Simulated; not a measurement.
# Ag2Fe2O6, PBE: a self-consistent calculation at fixed positions

Program: an electronic-structure code (development build), plane waves with its own PAW datasets. The cell is a known structure type with other elements put in, at an estimated volume. It was generated, and needn't be a real material.

## Input

Lengths are in Å, energies in eV and positions fractional. Keys for the starting density, mixing and convergence are left out.

```yaml
crystal:
  lattice:
    - [5.147432, 0.0, 0.0]
    - [-2.573716, 4.457809, 0.0]
    - [-2.573716, 1.485933, 4.260512]
  atoms:
    - { symbol: Ag, position: [0.0, 0.0, 0.0] }
    - { symbol: Ag, position: [0.5, 0.5, 0.5] }
    - { symbol: Fe, position: [0.2205, 0.7795, 0.6615] }
    - { symbol: Fe, position: [0.7205, 0.2795, 0.1615] }
    - { symbol: O, position: [0.3974, 0.067, 0.8548] }
    - { symbol: O, position: [0.933, 0.4756, 0.8548] }
    - { symbol: O, position: [0.5244, 0.6026, 0.8548] }
    - { symbol: O, position: [0.433, 0.1026, 0.3548] }
    - { symbol: O, position: [0.0244, 0.567, 0.3548] }
    - { symbol: O, position: [0.8974, 0.9756, 0.3548] }
kpoints:
  mp_grid: { grid: [4, 4, 4], shift: [0.0, 0.0, 0.5] }
magnetization:
  spin_polarized: false
scf:
  occupations: { method: fermi_dirac }
  lower_state_search: "off"
hamiltonian:
  pseudopotentials: { kind: paw }
  xc: pbe
basis:
  ecutwfc: 420
```

## Result

- Free energy: -27535.5775 eV per cell, -2753.5577 eV per atom (its zero depends on the PAW datasets)
- Energy extrapolated to zero smearing: -27535.3762 eV per cell
- Valence electrons: 106
- k-points at the start of the run: 10
- Spin: not polarised

Electrons near each atom are the smooth valence density's integral over a sphere (radii in Å: Ag 1.40, Fe 1.40, O 0.95). The spheres may overlap, only waves up to 11 Å⁻¹ are summed, and the values aren't ionic charges.

| Atom | Electrons |
|---|---|
| Ag 1 | 18.27 |
| Ag 2 | 18.27 |
| Fe 3 | 17.42 |
| Fe 4 | 17.42 |
| O 5 | 5.69 |
| O 6 | 5.69 |
| O 7 | 5.69 |
| O 8 | 5.69 |
| O 9 | 5.69 |
| O 10 | 5.69 |

Long-wave Fourier components of the smooth valence density, as its integral over the cell times exp(-iG·r), in electrons:

| h k l | d, Å | Re | Im |
|---|---|---|---|
| 1 0 -1 | 3.656 | -0.34 | 15.5 |
| 0 1 1 | 3.656 | -0.34 | -15.5 |
| 1 -1 0 | 3.656 | -0.34 | -15.5 |
| 0 1 -1 | 2.597 | 33.7 | -8.19 |
| 1 0 1 | 2.597 | 33.7 | 8.19 |
| 1 -1 -2 | 2.597 | 33.7 | -8.19 |
| 1 1 0 | 2.574 | 33.9 | 0.00 |
| 2 -1 -1 | 2.574 | 33.9 | 0.00 |
| 1 -2 -1 | 2.574 | 33.9 | 0.00 |
| 1 1 -1 | 2.203 | -7.96 | -6.10 |
| 2 -1 -2 | 2.203 | 7.96 | 6.10 |
| 1 1 1 | 2.203 | 7.96 | -6.10 |
| 1 -2 0 | 2.203 | 7.96 | -6.10 |
| 1 -2 -2 | 2.203 | -7.96 | -6.10 |

This state isn't known to be the ground state.
